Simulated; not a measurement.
# TeSm, PBE with spin-orbit coupling: a self-consistent calculation at fixed positions

Program: an electronic-structure code (development build), plane waves with its own PAW datasets. The cell is strained, with displaced atoms. It was generated, and needn't be a real material.

## Input

Lengths are in Å, energies in eV and positions fractional. Keys for the starting density, mixing and convergence are left out.

```yaml
crystal:
  lattice:
    - [-0.100557, 3.214335, 3.248056]
    - [3.219442, -0.081603, 3.229102]
    - [3.247537, 3.223476, -0.109698]
  atoms:
    - { symbol: Te, position: [0.494222, 0.52926, 0.530425] }
    - { symbol: Sm, position: [0.964813, 0.015327, 0.97345], spin: 5, spin_axis: [0.70953, 0.70427, -0.02397] }
kpoints:
  mp_grid: { grid: [5, 5, 5], shift: [0.0, 0.0, 0.5] }
magnetization:
  noncollinear: true
  spin_orbit: true
scf:
  occupations: { method: fermi_dirac }
hamiltonian:
  pseudopotentials: { kind: paw_fr }
  xc: pbe
basis:
  ecutwfc: 420
```

## Result

- Free energy: -15238.9401 eV per cell, -7619.4700 eV per atom (its zero depends on the PAW datasets)
- Energy extrapolated to zero smearing: -15238.8203 eV per cell
- Valence electrons: 32
- k-points at the start of the run: 125
- Spin: spinor wavefunctions
- Total spin moment of the cell: about (-0.4, 5.9, 0.0) μB

Electrons near each atom are the smooth valence density's integral over a sphere (radii in Å: Te 1.40, Sm 1.40). The spheres may overlap, only waves up to 11 Å⁻¹ are summed, and the values aren't ionic charges. The spin moments are the program's own, under a smooth weight round each atom that overlaps its neighbours', so an atom can show some of a neighbour's spin and they needn't add up to the total.

| Atom | Electrons | Spin moment (x, y, z), μB |
|---|---|---|
| Te 1 | 14.25 | 0.00, -0.03, 0.00 |
| Sm 2 | 13.75 | -0.38, 5.37, -0.04 |

Long-wave Fourier components of the smooth valence density, as the integral over the cell of the density times exp(-iG·r), in electrons:

| h k l | d, Å | Re | Im |
|---|---|---|---|
| 0 0 1 | 3.841 | -0.66 | 3.96 |
| 1 0 0 | 3.827 | -0.97 | 1.93 |
| 0 1 0 | 3.799 | -0.57 | 1.05 |
| 1 1 1 | 3.674 | -0.49 | 6.69 |
| 1 1 0 | 3.291 | 19.5 | -0.31 |
| 0 1 1 | 3.281 | 18.9 | -3.05 |
| 1 0 1 | 3.258 | 18.7 | 2.00 |
| 1 0 -1 | 2.371 | 14.0 | 2.03 |
| 0 1 -1 | 2.349 | 13.8 | -1.69 |
| 1 -1 0 | 2.339 | 13.4 | 3.66 |
| 1 1 2 | 2.286 | 11.9 | -0.70 |
| 2 1 1 | 2.283 | 12.4 | 1.07 |
| 1 2 1 | 2.279 | 12.4 | -2.26 |
| 1 1 -1 | 2.015 | -0.61 | -0.53 |

This state isn't known to be the ground state. An open f shell has many self-consistent states, and a run often ends in a higher one.
